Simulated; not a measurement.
# GdKCs2F6, a composed functional: a self-consistent calculation at fixed positions

Program: an electronic-structure code (development build), plane waves with its own PAW datasets. The cell is a slab in vacuum. It was generated, and needn't be a real material.

## Input

Lengths are in Å, energies in eV and positions fractional. Keys for the starting density, mixing and convergence are left out.

```yaml
crystal:
  lattice:
    - [6.476277, 0.0, 0.0]
    - [3.167859, -5.825459, 0.0]
    - [0.0, 0.0, 17.401273]
  atoms:
    - { symbol: Gd, position: [0.040916, 0.02711, 0.034343] }
    - { symbol: K, position: [0.729428, 0.695151, 0.200635] }
    - { symbol: Cs, position: [0.372707, 0.36416, 0.113752] }
    - { symbol: Cs, position: [0.049206, 0.041272, 0.273712] }
    - { symbol: F, position: [0.532393, 0.501483, 0.281097] }
    - { symbol: F, position: [0.34919, 0.86999, 0.114882] }
    - { symbol: F, position: [0.920737, 0.869788, 0.10509] }
    - { symbol: F, position: [0.078382, 0.526018, 0.277819] }
    - { symbol: F, position: [0.870037, 0.347456, 0.106678] }
    - { symbol: F, position: [0.541738, 0.063387, 0.283805] }
kpoints:
  mp_grid: { grid: [3, 3, 1], shift: [0.5, 0.5, 0.0] }
magnetization:
  spin_polarized: false
scf:
  occupations: { method: fermi_dirac }
  lower_state_search: "off"
hamiltonian:
  pseudopotentials: { kind: paw }
  xc: { exchange: { b88: 0.38, pbe: 0.62 }, correlation: pbesol }
basis:
  ecutwfc: 420
```

## Result

- Free energy: -27141.5435 eV per cell, -2714.1543 eV per atom (its zero depends on the PAW datasets)
- Energy extrapolated to zero smearing: -27140.9873 eV per cell
- Valence electrons: 87
- k-points at the start of the run: 5
- Spin: not polarised

Electrons near each atom are the smooth valence density's integral over a sphere (radii in Å: Gd 1.40, K 1.40, Cs 1.40, F 0.96). The spheres may overlap, only waves up to 11 Å⁻¹ are summed, and the values aren't ionic charges.

| Atom | Electrons |
|---|---|
| Gd 1 | 16.09 |
| K 2 | 7.91 |
| Cs 3 | 6.66 |
| Cs 4 | 6.67 |
| F 5 | 6.53 |
| F 6 | 6.67 |
| F 7 | 6.73 |
| F 8 | 6.57 |
| F 9 | 6.67 |
| F 10 | 6.55 |

Long-wave Fourier components of the smooth valence density, as the integral over the cell of the density times exp(-iG·r), in electrons:

| h k l | d, Å | Re | Im |
|---|---|---|---|
| 0 0 1 | 17.401 | 36.9 | -60.5 |
| 0 0 2 | 8.701 | -13.3 | -29.4 |
| 0 1 0 | 5.825 | 12.2 | 0.81 |
| 0 0 3 | 5.800 | 7.25 | -5.33 |
| 1 0 0 | 5.689 | 14.3 | -0.35 |
| 1 1 0 | 5.631 | 11.8 | -6.45 |
| 0 1 1 | 5.524 | 17.3 | -0.43 |
| 0 1 -1 | 5.524 | 11.9 | 0.31 |
| 1 0 1 | 5.408 | 18.9 | -4.26 |
| 1 0 -1 | 5.408 | 13.7 | -0.29 |
| 1 1 1 | 5.358 | 12.5 | -8.40 |
| 1 1 -1 | 5.358 | 15.4 | -7.99 |
| 0 1 2 | 4.841 | 19.9 | -11.4 |
| 0 1 -2 | 4.841 | 12.3 | 1.77 |

This state isn't known to be the ground state. Spin polarisation was switched off, and a magnetic state may lie much lower.
